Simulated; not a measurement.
# S4Ta2Na2, PBE with spin-orbit coupling: a self-consistent calculation at fixed positions

Program: an electronic-structure code (development build), plane waves with its own PAW datasets. The cell is a known structure type with other elements put in, at an estimated volume. It was generated, and needn't be a real material.

## Input

Lengths are in Å, energies in eV and positions fractional. Keys for the starting density, mixing and convergence are left out.

```yaml
crystal:
  lattice:
    - [1.713051, 2.967089, 0.0]
    - [-1.713051, 2.967089, 0.0]
    - [0.0, 0.0, 14.779261]
  atoms:
    - { symbol: S, position: [0.3333, 0.3334, 0.142] }
    - { symbol: S, position: [0.6666, 0.6667, 0.642] }
    - { symbol: S, position: [0.3333, 0.3334, 0.358] }
    - { symbol: S, position: [0.6667, 0.6667, 0.858] }
    - { symbol: Ta, position: [0.0, 0.0, 0.25] }
    - { symbol: Ta, position: [0.0, 0.0, 0.75] }
    - { symbol: Na, position: [0.0, 0.0, 0.0] }
    - { symbol: Na, position: [0.0, 0.0, 0.5] }
kpoints:
  mp_grid: { grid: [6, 6, 2], shift: [0.0, 0.0, 0.0] }
magnetization:
  noncollinear: true
  spin_orbit: true
scf:
  occupations: { method: fermi_dirac }
hamiltonian:
  pseudopotentials: { kind: paw_fr }
  xc: pbe
basis:
  ecutwfc: 420
```

## Result

- Free energy: -26500.1441 eV per cell, -3312.5180 eV per atom (its zero depends on the PAW datasets)
- Energy extrapolated to zero smearing: -26500.1397 eV per cell
- Valence electrons: 68
- k-points at the start of the run: 26
- Spin: spinor wavefunctions, with every site's spin moment under 0.01 μB

Electrons near each atom are the smooth valence density's integral over a sphere (radii in Å: S 1.32, Ta 1.40, Na 1.40). The spheres may overlap, only waves up to 11 Å⁻¹ are summed, and the values aren't ionic charges.

| Atom | Electrons |
|---|---|
| S 1 | 5.49 |
| S 2 | 5.49 |
| S 3 | 5.49 |
| S 4 | 5.49 |
| Ta 5 | 11.16 |
| Ta 6 | 11.16 |
| Na 7 | 8.30 |
| Na 8 | 8.30 |

Long-wave Fourier components of the smooth valence density, as its integral over the cell times exp(-iG·r), in electrons:

| h k l | d, Å | Re | Im |
|---|---|---|---|
| 0 0 2 | 7.390 | -10.7 | 0.00 |
| 0 0 4 | 3.695 | 17.4 | 0.00 |
| 0 1 0 | 2.967 | 21.0 | 0.00 |
| 1 0 0 | 2.967 | 21.0 | 0.00 |
| 1 1 0 | 2.967 | 21.0 | 0.00 |
| 0 1 1 | 2.909 | -6.68 | 0.00 |
| 0 1 -1 | 2.909 | 6.68 | 0.00 |
| 1 0 1 | 2.909 | -6.68 | 0.00 |
| 1 0 -1 | 2.909 | 6.68 | 0.00 |
| 1 1 1 | 2.909 | 6.68 | 0.00 |
| 1 1 -1 | 2.909 | -6.68 | 0.00 |
| 0 1 2 | 2.753 | 2.11 | 0.00 |
| 0 1 -2 | 2.753 | 2.11 | 0.00 |
| 1 0 2 | 2.753 | 2.11 | 0.00 |

This state isn't known to be the ground state.
